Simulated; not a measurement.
# O8Ru2Mo4, a composed functional: a self-consistent calculation at fixed positions

Program: an electronic-structure code (development build), plane waves with its own PAW datasets. The cell is a known structure type with other elements put in, at an estimated volume. It was generated, and needn't be a real material.

## Input

Lengths are in Å, energies in eV and positions fractional. Keys for the starting density, mixing and convergence are left out.

```yaml
crystal:
  lattice:
    - [-3.16061027, 3.16061027, 4.07111624]
    - [3.16061027, -3.16061027, 4.07111624]
    - [3.16061027, 3.16061027, -4.07111624]
  atoms:
    - { symbol: O, position: [0.148, 0.4, 0.308] }
    - { symbol: O, position: [0.6, 0.908, 0.748] }
    - { symbol: O, position: [0.092, 0.84, 0.692] }
    - { symbol: O, position: [0.16, 0.852, 0.252] }
    - { symbol: O, position: [0.602, 0.41, 0.752] }
    - { symbol: O, position: [0.15, 0.398, 0.808] }
    - { symbol: O, position: [0.658, 0.85, 0.248] }
    - { symbol: O, position: [0.59, 0.342, 0.192] }
    - { symbol: Ru, position: [0.0, 0.0, 0.0] }
    - { symbol: Ru, position: [0.75, 0.25, 0.5] }
    - { symbol: Mo, position: [0.375, 0.65, 0.775] }
    - { symbol: Mo, position: [0.35, 0.125, 0.725] }
    - { symbol: Mo, position: [0.875, 0.6, 0.225] }
    - { symbol: Mo, position: [0.4, 0.625, 0.275] }
kpoints:
  mp_grid: { grid: [4, 4, 4], shift: [0.5, 0.5, 0.5] }
magnetization:
  spin_polarized: false
scf:
  occupations: { method: fermi_dirac }
  lower_state_search: "off"
hamiltonian:
  pseudopotentials: { kind: paw }
  xc: { exchange: { slater: 0.81, rpbe: 0.19 }, correlation: lyp }
basis:
  ecutwfc: 420
```

## Result

- Free energy: -35195.0127 eV per cell, -2513.9295 eV per atom (its zero depends on the PAW datasets)
- Energy extrapolated to zero smearing: -35194.8112 eV per cell
- Valence electrons: 136
- k-points at the start of the run: 11
- Spin: not polarised

Electrons near each atom are the smooth valence density's integral over a sphere (radii in Å: O 0.95, Ru 1.40, Mo 1.40). The spheres may overlap, only waves up to 11 Å⁻¹ are summed, and the values aren't ionic charges.

| Atom | Electrons |
|---|---|
| O 1 | 5.71 |
| O 2 | 5.71 |
| O 3 | 5.71 |
| O 4 | 5.71 |
| O 5 | 5.71 |
| O 6 | 5.71 |
| O 7 | 5.71 |
| O 8 | 5.71 |
| Ru 9 | 15.25 |
| Ru 10 | 15.25 |
| Mo 11 | 12.94 |
| Mo 12 | 12.94 |
| Mo 13 | 12.94 |
| Mo 14 | 12.94 |

Long-wave Fourier components of the smooth valence density, as its integral over the cell times exp(-iG·r), in electrons:

| h k l | d, Å | Re | Im |
|---|---|---|---|
| 0 1 0 | 4.993 | -4.56 | 4.56 |
| 0 1 -1 | 4.993 | -4.56 | -4.56 |
| 1 0 0 | 4.993 | -4.56 | -4.56 |
| 1 0 -1 | 4.993 | -4.56 | 4.56 |
| 1 -1 1 | 3.161 | 19.5 | 0.00 |
| 1 -1 -1 | 3.161 | 19.5 | 0.00 |
| 2 0 -1 | 3.010 | 18.8 | -1.31 |
| 0 2 -1 | 3.010 | 18.8 | -1.31 |
| 1 1 0 | 3.010 | 18.8 | 1.31 |
| 1 1 -2 | 3.010 | 18.8 | 1.31 |
| 1 0 -2 | 2.671 | 13.6 | 17.7 |
| 1 -2 1 | 2.671 | 13.6 | 17.7 |
| 2 -1 -1 | 2.671 | 17.7 | 13.6 |
| 0 1 1 | 2.671 | 13.6 | 17.7 |

This state isn't known to be the ground state.
